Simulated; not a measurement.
# Dy4InGe4Ni2, PBE: a self-consistent calculation at fixed positions

Program: an electronic-structure code (development build), plane waves with its own PAW datasets. The cell is disordered. It was generated, and needn't be a real material.

## Input

Lengths are in Å, energies in eV and positions fractional. Keys for the starting density, mixing and convergence are left out.

```yaml
crystal:
  lattice:
    - [5.792069, 0.018637, 0.711344]
    - [-0.065088, 5.663252, 1.584103]
    - [-0.941362, -0.815392, 6.532471]
  atoms:
    - { symbol: Dy, position: [0.879343, 0.10362, 0.328661] }
    - { symbol: Dy, position: [0.189057, 0.534688, 0.165516] }
    - { symbol: Dy, position: [0.681267, 0.738697, 0.05299] }
    - { symbol: Dy, position: [0.224932, 0.926806, 0.757431] }
    - { symbol: In, position: [0.515513, 0.218529, 0.015431] }
    - { symbol: Ge, position: [0.945533, 0.248553, 0.917032] }
    - { symbol: Ge, position: [0.377734, 0.056581, 0.360474] }
    - { symbol: Ge, position: [0.859279, 0.62608, 0.450855] }
    - { symbol: Ge, position: [0.162935, 0.407631, 0.636768] }
    - { symbol: Ni, position: [0.53294, 0.551714, 0.705602] }
    - { symbol: Ni, position: [0.679168, 0.077736, 0.708127] }
kpoints:
  mp_grid: { grid: [3, 3, 3], shift: [0.5, 0.0, 0.0] }
magnetization:
  spin_polarized: false
scf:
  occupations: { method: fermi_dirac }
  lower_state_search: "off"
hamiltonian:
  pseudopotentials: { kind: paw }
  xc: pbe
basis:
  ecutwfc: 420
```

## Result

- Free energy: -76865.3165 eV per cell, -6987.7560 eV per atom (its zero depends on the PAW datasets)
- Energy extrapolated to zero smearing: -76863.8764 eV per cell
- Valence electrons: 185
- k-points at the start of the run: 14
- Spin: not polarised

Electrons near each atom are the smooth valence density's integral over a sphere (radii in Å: Dy 1.40, In 1.40, Ge 1.40, Ni 1.38). The spheres may overlap, only waves up to 11 Å⁻¹ are summed, and the values aren't ionic charges.

| Atom | Electrons |
|---|---|
| Dy 1 | 18.05 |
| Dy 2 | 18.07 |
| Dy 3 | 18.04 |
| Dy 4 | 18.04 |
| In 5 | 11.90 |
| Ge 6 | 13.23 |
| Ge 7 | 12.98 |
| Ge 8 | 13.09 |
| Ge 9 | 13.17 |
| Ni 10 | 17.50 |
| Ni 11 | 17.59 |

Long-wave Fourier components of the smooth valence density, as its integral over the cell times exp(-iG·r), in electrons:

| h k l | d, Å | Re | Im |
|---|---|---|---|
| 0 0 1 | 6.575 | 2.88 | 14.7 |
| 1 0 0 | 5.832 | -2.72 | 8.50 |
| 0 1 0 | 5.814 | 4.91 | -9.90 |
| 0 1 1 | 4.717 | -0.62 | 3.71 |
| 1 0 -1 | 4.418 | -11.0 | 19.9 |
| 1 0 1 | 4.309 | -5.83 | -13.7 |
| 1 1 0 | 4.177 | -6.87 | 2.55 |
| 0 1 -1 | 4.066 | -8.23 | -1.23 |
| 1 -1 0 | 4.060 | -3.18 | 20.8 |
| 1 1 1 | 3.677 | 16.7 | 18.5 |
| 1 -1 -1 | 3.659 | -0.65 | 9.55 |
| 1 1 -1 | 3.392 | -11.9 | -21.5 |
| 0 0 2 | 3.287 | -23.1 | -9.12 |
| 1 -1 1 | 3.281 | 4.63 | 11.1 |

This state isn't known to be the ground state.
